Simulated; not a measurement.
# Mg2Bi2Ca, PBE: a self-consistent calculation at fixed positions

Program: an electronic-structure code (development build), plane waves with its own PAW datasets. The cell is strained, with displaced atoms. It was generated, and needn't be a real material.

## Input

Lengths are in Å, energies in eV and positions fractional. Keys for the starting density, mixing and convergence are left out.

```yaml
crystal:
  lattice:
    - [2.34731, 4.063221, 0.011038]
    - [-2.336032, 4.05671, 0.006561]
    - [0.007268, 0.016498, 7.556944]
  atoms:
    - { symbol: Mg, position: [0.343483, 0.31109, 0.641008] }
    - { symbol: Mg, position: [0.665415, 0.676151, 0.371587] }
    - { symbol: Bi, position: [0.362698, 0.330606, 0.237395] }
    - { symbol: Bi, position: [0.667126, 0.696661, 0.760747] }
    - { symbol: Ca, position: [0.012018, 0.998857, 0.987251] }
kpoints:
  mp_grid: { grid: [5, 5, 3], shift: [0.0, 0.0, 0.5] }
magnetization:
  spin_polarized: false
scf:
  occupations: { method: fermi_dirac }
  lower_state_search: "off"
hamiltonian:
  pseudopotentials: { kind: paw }
  xc: pbe
basis:
  ecutwfc: 420
```

## Result

- Free energy: -30460.0323 eV per cell, -6092.0065 eV per atom (its zero depends on the PAW datasets)
- Energy extrapolated to zero smearing: -30460.0311 eV per cell
- Valence electrons: 60
- k-points at the start of the run: 38
- Spin: not polarised

Electrons near each atom are the smooth valence density's integral over a sphere (radii in Å: Mg 1.40, Bi 1.40, Ca 1.40). The spheres may overlap, only waves up to 11 Å⁻¹ are summed, and the values aren't ionic charges.

| Atom | Electrons |
|---|---|
| Mg 1 | 8.94 |
| Mg 2 | 8.91 |
| Bi 3 | 13.06 |
| Bi 4 | 13.12 |
| Ca 5 | 8.42 |

Long-wave Fourier components of the smooth valence density, as its integral over the cell times exp(-iG·r), in electrons:

| h k l | d, Å | Re | Im |
|---|---|---|---|
| 0 0 1 | 7.557 | -1.48 | 1.16 |
| 1 0 0 | 4.062 | -13.5 | 0.85 |
| 1 1 0 | 4.060 | -12.4 | 1.33 |
| 0 1 0 | 4.052 | -8.10 | 0.54 |
| 0 0 2 | 3.778 | -14.9 | 0.99 |
| 1 0 1 | 3.583 | 5.18 | 0.43 |
| 1 1 1 | 3.583 | 17.7 | -2.51 |
| 1 0 -1 | 3.572 | 16.5 | -2.47 |
| 0 1 1 | 3.572 | 3.13 | 1.98 |
| 0 1 -1 | 3.570 | 16.6 | -2.48 |
| 1 1 -1 | 3.570 | 4.71 | 2.95 |
| 1 1 2 | 2.772 | 26.3 | -1.81 |
| 1 0 2 | 2.772 | 1.17 | 1.04 |
| 0 1 2 | 2.764 | -2.62 | 1.03 |

This state isn't known to be the ground state.
